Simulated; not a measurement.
# YO6ReBa2, a composed functional: a self-consistent calculation at fixed positions

Program: an electronic-structure code (development build), plane waves with its own PAW datasets. The cell is a known structure type with other elements put in, at an estimated volume. It was generated, and needn't be a real material.

## Input

Lengths are in Å, energies in eV and positions fractional. Keys for the starting density, mixing and convergence are left out.

```yaml
crystal:
  lattice:
    - [0.0, 4.259008, 4.259008]
    - [4.259008, 0.0, 4.259008]
    - [4.259008, 4.259008, 0.0]
  atoms:
    - { symbol: "Y", position: [0.5, 0.5, 0.5] }
    - { symbol: O, position: [0.75, 0.25, 0.25] }
    - { symbol: O, position: [0.25, 0.75, 0.25] }
    - { symbol: O, position: [0.25, 0.75, 0.75] }
    - { symbol: O, position: [0.75, 0.25, 0.75] }
    - { symbol: O, position: [0.25, 0.25, 0.75] }
    - { symbol: O, position: [0.75, 0.75, 0.25] }
    - { symbol: Re, position: [0.0, 0.0, 0.0] }
    - { symbol: Ba, position: [0.25, 0.25, 0.25] }
    - { symbol: Ba, position: [0.75, 0.75, 0.75] }
kpoints:
  mp_grid: { grid: [4, 4, 4], shift: [0.0, 0.0, 0.0] }
magnetization:
  spin_polarized: false
scf:
  occupations: { method: fermi_dirac }
  lower_state_search: "off"
hamiltonian:
  pseudopotentials: { kind: paw }
  xc: { exchange: r2scan, correlation: pbe }
basis:
  ecutwfc: 500
```

## Result

- Free energy: -30088.7585 eV per cell, -3008.8759 eV per atom (its zero depends on the PAW datasets)
- Energy extrapolated to zero smearing: -30088.6496 eV per cell
- Valence electrons: 82
- k-points at the start of the run: 8
- Spin: not polarised

Electrons near each atom are the smooth valence density's integral over a sphere (radii in Å: Y 1.40, O 0.95, Re 1.40, Ba 1.40). The spheres may overlap, only waves up to 11 Å⁻¹ are summed, and the values aren't ionic charges.

| Atom | Electrons |
|---|---|
| Y 1 | 9.48 |
| O 2 | 5.70 |
| O 3 | 5.70 |
| O 4 | 5.70 |
| O 5 | 5.70 |
| O 6 | 5.70 |
| O 7 | 5.70 |
| Re 8 | 13.35 |
| Ba 9 | 7.33 |
| Ba 10 | 7.33 |

Long-wave Fourier components of the smooth valence density, as its integral over the cell times exp(-iG·r), in electrons:

| h k l | d, Å | Re | Im |
|---|---|---|---|
| 0 0 1 | 4.918 | 3.49 | 0.00 |
| 0 1 0 | 4.918 | 3.49 | 0.00 |
| 1 0 0 | 4.918 | 3.49 | 0.00 |
| 1 1 1 | 4.918 | 3.49 | 0.00 |
| 0 1 1 | 4.259 | 17.4 | 0.00 |
| 1 0 1 | 4.259 | 17.4 | 0.00 |
| 1 1 0 | 4.259 | 17.4 | 0.00 |
| 0 1 -1 | 3.012 | 11.1 | 0.00 |
| 1 0 -1 | 3.012 | 11.1 | 0.00 |
| 1 1 2 | 3.012 | 11.1 | 0.00 |
| 1 -1 0 | 3.012 | 11.1 | 0.00 |
| 1 2 1 | 3.012 | 11.1 | 0.00 |
| 2 1 1 | 3.012 | 11.1 | 0.00 |
| 0 1 2 | 2.568 | 2.31 | 0.00 |

This state isn't known to be the ground state.
